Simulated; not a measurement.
# CsRb4As3, HSE06: a self-consistent calculation at fixed positions

Program: an electronic-structure code (development build), plane waves with its own PAW datasets. The cell is a known structure type with other elements put in, then strained and with its atoms displaced. It was generated, and needn't be a real material.

## Input

Lengths are in Å, energies in eV and positions fractional. Keys for the starting density, mixing and convergence are left out.

```yaml
crystal:
  lattice:
    - [5.149445, 0.023851, -0.025818]
    - [0.023851, 4.872005, -0.100152]
    - [-0.06531, -0.253345, 12.63091]
  atoms:
    - { symbol: Cs, position: [0.026667, 0.956935, 0.48495] }
    - { symbol: Rb, position: [0.004822, 0.477519, 0.139562] }
    - { symbol: Rb, position: [0.534852, 0.015107, 0.139425] }
    - { symbol: Rb, position: [0.962354, 0.48509, 0.862398] }
    - { symbol: Rb, position: [0.51023, 0.995753, 0.861074] }
    - { symbol: As, position: [0.5141, 0.506727, 0.286095] }
    - { symbol: As, position: [0.472847, 0.559395, 0.733196] }
    - { symbol: As, position: [0.040652, 0.987952, 0.980498] }
kpoints:
  mp_grid: { grid: [2, 2, 1], shift: [0, 0, 0] }
magnetization:
  spin_polarized: false
scf:
  occupations: { method: fermi_dirac, width: 0.0213 }
hamiltonian:
  pseudopotentials: { kind: paw }
  xc: hse06
basis:
  ecutwfc: 420
```

## Result

The hybrid ran on the mesh above. Its free energy and density were then corrected to a 4×4×2 mesh, by adding the change that a PBE run showed between the two meshes.

- Free energy: -33321.8229 eV per cell, -4165.2279 eV per atom (its zero depends on the PAW datasets)
- Valence electrons: 90
- k-points at the start of the run: 4
- Spin: not polarised

Electrons near each atom are the smooth valence density's integral over a sphere (radii in Å: Cs 1.40, Rb 1.40, As 1.40). The spheres may overlap, only waves up to 11 Å⁻¹ are summed, and the values aren't ionic charges.

| Atom | Electrons |
|---|---|
| Cs 1 | 6.67 |
| Rb 2 | 7.56 |
| Rb 3 | 7.55 |
| Rb 4 | 7.62 |
| Rb 5 | 7.63 |
| As 6 | 13.83 |
| As 7 | 13.87 |
| As 8 | 14.12 |

Long-wave Fourier components of the smooth valence density, as its integral over the cell times exp(-iG·r), in electrons:

| h k l | d, Å | Re | Im |
|---|---|---|---|
| 0 0 1 | 12.623 | 23.3 | 1.22 |
| 0 0 2 | 6.311 | -10.8 | 7.83 |
| 1 0 0 | 5.149 | -7.31 | -2.14 |
| 0 1 0 | 4.869 | -6.61 | 5.85 |
| 1 0 -1 | 4.784 | 8.15 | -1.02 |
| 1 0 1 | 4.751 | 14.2 | 0.29 |
| 0 1 -1 | 4.606 | 16.4 | -4.14 |
| 0 1 1 | 4.482 | 6.61 | -0.56 |
| 0 0 3 | 4.207 | -2.06 | 1.08 |
| 1 0 -2 | 4.009 | 38.4 | -3.87 |
| 1 0 2 | 3.970 | 37.0 | -2.43 |
| 0 1 -2 | 3.933 | 37.7 | -3.07 |
| 0 1 2 | 3.782 | 35.9 | -1.61 |
| 1 1 0 | 3.554 | 17.5 | -5.75 |

This state isn't known to be the ground state.
